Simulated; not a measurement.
# Rb2B2H8, r2SCAN: a self-consistent calculation at fixed positions

Program: an electronic-structure code (development build), plane waves with its own PAW datasets. The cell is strained, with displaced atoms. It was generated, and needn't be a real material.

## Input

Lengths are in Å, energies in eV and positions fractional. Keys for the starting density, mixing and convergence are left out.

```yaml
crystal:
  lattice:
    - [-0.03602, 5.142012, -0.039997]
    - [5.125532, -0.03602, 0.037603]
    - [2.515399, 2.584223, -4.015926]
  atoms:
    - { symbol: Rb, position: [0.216056, 0.20934, 0.563324] }
    - { symbol: Rb, position: [0.772499, 0.776351, 0.465348] }
    - { symbol: B, position: [0.504487, 0.019981, 0.991312] }
    - { symbol: B, position: [0.002489, 0.513699, 0.983158] }
    - { symbol: H, position: [0.442176, 0.220261, 0.840678] }
    - { symbol: H, position: [0.795156, 0.295106, 0.168932] }
    - { symbol: H, position: [0.707684, 0.936356, 0.837403] }
    - { symbol: H, position: [0.055131, 0.54053, 0.162512] }
    - { symbol: H, position: [0.555286, 0.040603, 0.167871] }
    - { symbol: H, position: [0.206955, 0.444629, 0.840891] }
    - { symbol: H, position: [0.28205, 0.796836, 0.158834] }
    - { symbol: H, position: [0.957903, 0.678333, 0.868553] }
kpoints:
  mp_grid: { grid: [4, 4, 5], shift: [0.5, 0.0, 0.0] }
magnetization:
  spin_polarized: false
scf:
  occupations: { method: fermi_dirac }
  lower_state_search: "off"
hamiltonian:
  pseudopotentials: { kind: paw }
  xc: r2scan
basis:
  ecutwfc: 500
```

## Result

- Free energy: -6997.2776 eV per cell, -583.1065 eV per atom (its zero depends on the PAW datasets)
- Energy extrapolated to zero smearing: -6997.2776 eV per cell
- Valence electrons: 32
- k-points at the start of the run: 40
- Spin: not polarised

Electrons near each atom are the smooth valence density's integral over a sphere (radii in Å: Rb 1.40, B 1.15, H 0.66). The spheres may overlap, only waves up to 11 Å⁻¹ are summed, and the values aren't ionic charges.

| Atom | Electrons |
|---|---|
| Rb 1 | 7.56 |
| Rb 2 | 7.56 |
| B 3 | 3.85 |
| B 4 | 4.26 |
| H 5 | 0.86 |
| H 6 | 0.87 |
| H 7 | 0.82 |
| H 8 | 0.83 |
| H 9 | 0.86 |
| H 10 | 0.87 |
| H 11 | 0.82 |
| H 12 | 1.09 |

Long-wave Fourier components of the smooth valence density, as its integral over the cell times exp(-iG·r), in electrons:

| h k l | d, Å | Re | Im |
|---|---|---|---|
| 1 0 1 | 4.360 | 1.85 | -0.15 |
| 0 1 0 | 4.348 | 2.21 | 0.01 |
| 1 0 0 | 4.300 | 2.23 | 0.01 |
| 0 1 1 | 4.292 | 0.96 | -0.26 |
| 0 0 1 | 4.014 | -2.81 | 1.15 |
| 1 -1 0 | 3.655 | 3.38 | -0.32 |
| 1 1 1 | 3.605 | 3.27 | -0.01 |
| 1 -1 1 | 2.732 | -10.8 | 2.64 |
| 1 1 2 | 2.683 | -10.8 | -1.75 |
| 1 1 0 | 2.681 | -10.5 | 2.03 |
| 1 -1 -1 | 2.674 | -10.6 | -3.07 |
| 2 0 1 | 2.571 | 8.81 | -0.02 |
| 0 2 1 | 2.562 | 8.78 | -0.31 |
| 1 0 2 | 2.389 | -2.20 | 0.52 |

This state isn't known to be the ground state.
